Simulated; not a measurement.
# CB2TbNi2, r2SCAN: a self-consistent calculation at fixed positions

Program: an electronic-structure code (development build), plane waves with its own PAW datasets. The cell is strained, with displaced atoms. It was generated, and needn't be a real material.

## Input

Lengths are in Å, energies in eV and positions fractional. Keys for the starting density, mixing and convergence are left out.

```yaml
crystal:
  lattice:
    - [0.031566, 3.517517, -0.101905]
    - [3.458367, 0.031566, 0.061609]
    - [1.65424, 1.924609, -5.326773]
  atoms:
    - { symbol: C, position: [0.997775, 0.991885, 0.998366] }
    - { symbol: B, position: [0.147051, 0.130578, 0.714924] }
    - { symbol: B, position: [0.849823, 0.85366, 0.293775] }
    - { symbol: Tb, position: [0.484653, 0.507759, 5.2e-05] }
    - { symbol: Ni, position: [0.7609, 0.268559, 0.500307] }
    - { symbol: Ni, position: [0.253169, 0.753141, 0.498983] }
kpoints:
  mp_grid: { grid: [6, 5, 4], shift: [0.5, 0.5, 0.0] }
magnetization:
  spin_polarized: false
scf:
  occupations: { method: fermi_dirac }
  lower_state_search: standard
hamiltonian:
  pseudopotentials: { kind: paw }
  xc: r2scan
basis:
  ecutwfc: 500
```

## Result

- Free energy: -22209.6700 eV per cell, -3701.6117 eV per atom (its zero depends on the PAW datasets)
- Energy extrapolated to zero smearing: -22209.6112 eV per cell
- Valence electrons: 65
- k-points at the start of the run: 60
- Spin: not polarised

Electrons near each atom are the smooth valence density's integral over a sphere (radii in Å: C 1.06, B 1.15, Tb 1.40, Ni 1.38). The spheres may overlap, only waves up to 11 Å⁻¹ are summed, and the values aren't ionic charges.

| Atom | Electrons |
|---|---|
| C 1 | 4.24 |
| B 2 | 3.39 |
| B 3 | 3.32 |
| Tb 4 | 16.98 |
| Ni 5 | 18.27 |
| Ni 6 | 18.29 |

Long-wave Fourier components of the smooth valence density, as its integral over the cell times exp(-iG·r), in electrons:

| h k l | d, Å | Re | Im |
|---|---|---|---|
| 0 0 1 | 5.298 | -14.6 | -0.01 |
| 1 0 1 | 3.393 | -8.61 | -1.16 |
| 0 1 0 | 3.321 | -9.12 | 0.95 |
| 1 0 0 | 3.278 | -7.10 | -1.18 |
| 0 1 1 | 3.252 | -6.38 | 0.72 |
| 0 0 2 | 2.649 | 36.2 | 0.28 |
| 1 0 2 | 2.566 | -9.15 | -0.83 |
| 0 1 -1 | 2.515 | -8.65 | 0.33 |
| 1 1 1 | 2.488 | -10.6 | 3.39 |
| 1 -1 0 | 2.440 | -11.0 | 0.65 |
| 0 1 2 | 2.427 | -10.8 | 0.71 |
| 1 0 -1 | 2.422 | -9.82 | -0.97 |
| 1 -1 1 | 2.273 | 33.3 | 1.88 |
| 1 1 2 | 2.265 | 33.0 | -1.92 |

This state isn't known to be the ground state.
